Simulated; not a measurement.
# SrSn2Cs2, a composed functional: a self-consistent calculation at fixed positions

Program: an electronic-structure code (development build), plane waves with its own PAW datasets. The cell is a known structure type with other elements put in, at an estimated volume. It was generated, and needn't be a real material.

## Input

Lengths are in Å, energies in eV and positions fractional. Keys for the starting density, mixing and convergence are left out.

```yaml
crystal:
  lattice:
    - [0.0, 5.354734, 0.0]
    - [5.354734, 0.0, 0.0]
    - [2.677367, 2.677367, -6.72495]
  atoms:
    - { symbol: Sr, position: [0.0, 0.0, 0.0] }
    - { symbol: Sn, position: [0.381, 0.381, 0.238] }
    - { symbol: Sn, position: [0.619, 0.619, 0.762] }
    - { symbol: Cs, position: [0.75, 0.25, 0.5] }
    - { symbol: Cs, position: [0.25, 0.75, 0.5] }
kpoints:
  mp_grid: { grid: [4, 4, 3], shift: [0.5, 0.5, 0.0] }
magnetization:
  spin_polarized: false
scf:
  occupations: { method: fermi_dirac }
  lower_state_search: "off"
hamiltonian:
  pseudopotentials: { kind: paw }
  xc: { exchange: { pbe: 0.75, slater: 0.25 }, correlation: vwn5 }
basis:
  ecutwfc: 420
```

## Result

- Free energy: -26966.6053 eV per cell, -5393.3211 eV per atom (its zero depends on the PAW datasets)
- Energy extrapolated to zero smearing: -26966.5238 eV per cell
- Valence electrons: 56
- k-points at the start of the run: 16
- Spin: not polarised

Electrons near each atom are the smooth valence density's integral over a sphere (radii in Å: Sr 1.40, Sn 1.40, Cs 1.40). The spheres may overlap, only waves up to 11 Å⁻¹ are summed, and the values aren't ionic charges.

| Atom | Electrons |
|---|---|
| Sr 1 | 7.93 |
| Sn 2 | 12.31 |
| Sn 3 | 12.31 |
| Cs 4 | 6.81 |
| Cs 5 | 6.81 |

Long-wave Fourier components of the smooth valence density, as its integral over the cell times exp(-iG·r), in electrons:

| h k l | d, Å | Re | Im |
|---|---|---|---|
| 0 0 1 | 6.725 | -3.94 | 0.00 |
| 0 1 0 | 4.975 | -9.63 | 0.00 |
| 0 1 1 | 4.975 | -9.63 | 0.00 |
| 1 0 0 | 4.975 | -9.63 | 0.00 |
| 1 0 1 | 4.975 | -9.63 | 0.00 |
| 1 1 1 | 3.786 | 16.4 | 0.00 |
| 1 -1 0 | 3.786 | 16.5 | 0.00 |
| 0 1 2 | 3.438 | 16.8 | 0.00 |
| 0 1 -1 | 3.438 | 16.8 | 0.00 |
| 1 0 2 | 3.438 | 16.8 | 0.00 |
| 1 0 -1 | 3.438 | 16.8 | 0.00 |
| 0 0 2 | 3.362 | -5.13 | 0.00 |
| 1 1 0 | 3.299 | 13.4 | 0.00 |
| 1 1 2 | 3.299 | 13.4 | 0.00 |

This state isn't known to be the ground state.
